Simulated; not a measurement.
# Ti4O6, r2SCAN: a self-consistent calculation at fixed positions

Program: an electronic-structure code (development build), plane waves with its own PAW datasets. The cell is strained, with displaced atoms. It was generated, and needn't be a real material.

## Input

Lengths are in Å, energies in eV and positions fractional. Keys for the starting density, mixing and convergence are left out.

```yaml
crystal:
  lattice:
    - [5.45874027, -0.02747229, -0.02303604]
    - [2.96362007, 4.51822603, 0.01545312]
    - [2.96044726, 1.61435283, 4.27350752]
  atoms:
    - { symbol: Ti, position: [0.10545571, 0.09457877, 0.09658326] }
    - { symbol: Ti, position: [0.39673831, 0.39688299, 0.40330895] }
    - { symbol: Ti, position: [0.90360176, 0.90291746, 0.90295113] }
    - { symbol: Ti, position: [0.60779285, 0.59963489, 0.59427854] }
    - { symbol: O, position: [0.70091585, 0.80760775, 0.24446674] }
    - { symbol: O, position: [0.25925648, 0.69653615, 0.79651164] }
    - { symbol: O, position: [0.8063251, 0.24777623, 0.69164785] }
    - { symbol: O, position: [0.29126963, 0.19605256, 0.75556586] }
    - { symbol: O, position: [0.74810706, 0.29909516, 0.1980553] }
    - { symbol: O, position: [0.20916051, 0.74569984, 0.28948408] }
kpoints:
  mp_grid: { grid: [4, 4, 4], shift: [0.0, 0.5, 0.5] }
magnetization:
  spin_polarized: false
scf:
  occupations: { method: methfessel_paxton, width: 0.0212 }
  lower_state_search: "off"
hamiltonian:
  pseudopotentials: { kind: paw }
  xc: r2scan
basis:
  ecutwfc: 500
```

## Result

- Free energy: -13415.4442 eV per cell, -1341.5444 eV per atom (its zero depends on the PAW datasets)
- Energy extrapolated to zero smearing: -13415.4442 eV per cell
- Valence electrons: 84
- k-points at the start of the run: 32
- Spin: not polarised

Electrons near each atom are the smooth valence density's integral over a sphere (radii in Å: Ti 1.40, O 0.95). The spheres may overlap, only waves up to 11 Å⁻¹ are summed, and the values aren't ionic charges.

| Atom | Electrons |
|---|---|
| Ti 1 | 15.64 |
| Ti 2 | 15.41 |
| Ti 3 | 15.50 |
| Ti 4 | 15.42 |
| O 5 | 6.41 |
| O 6 | 6.30 |
| O 7 | 6.42 |
| O 8 | 6.44 |
| O 9 | 6.28 |
| O 10 | 6.47 |

Long-wave Fourier components of the smooth valence density, as its integral over the cell times exp(-iG·r), in electrons:

| h k l | d, Å | Re | Im |
|---|---|---|---|
| 1 1 1 | 4.534 | 1.59 | 0.11 |
| 1 0 0 | 4.302 | 0.16 | -0.41 |
| 0 0 1 | 4.276 | 0.33 | -0.22 |
| 0 1 0 | 4.227 | 0.58 | -0.13 |
| 0 1 1 | 3.761 | 20.8 | 0.51 |
| 1 1 0 | 3.748 | 19.5 | -0.63 |
| 1 0 1 | 3.741 | 19.8 | -0.12 |
| 2 1 1 | 2.725 | -29.7 | 0.31 |
| 1 1 2 | 2.717 | -28.7 | -0.78 |
| 1 2 1 | 2.694 | -28.7 | 0.20 |
| 1 0 -1 | 2.617 | 17.2 | -1.30 |
| 1 -1 0 | 2.592 | 17.4 | 0.27 |
| 0 1 -1 | 2.577 | 17.4 | 0.49 |
| 2 1 2 | 2.330 | 0.57 | 0.44 |

This state isn't known to be the ground state.
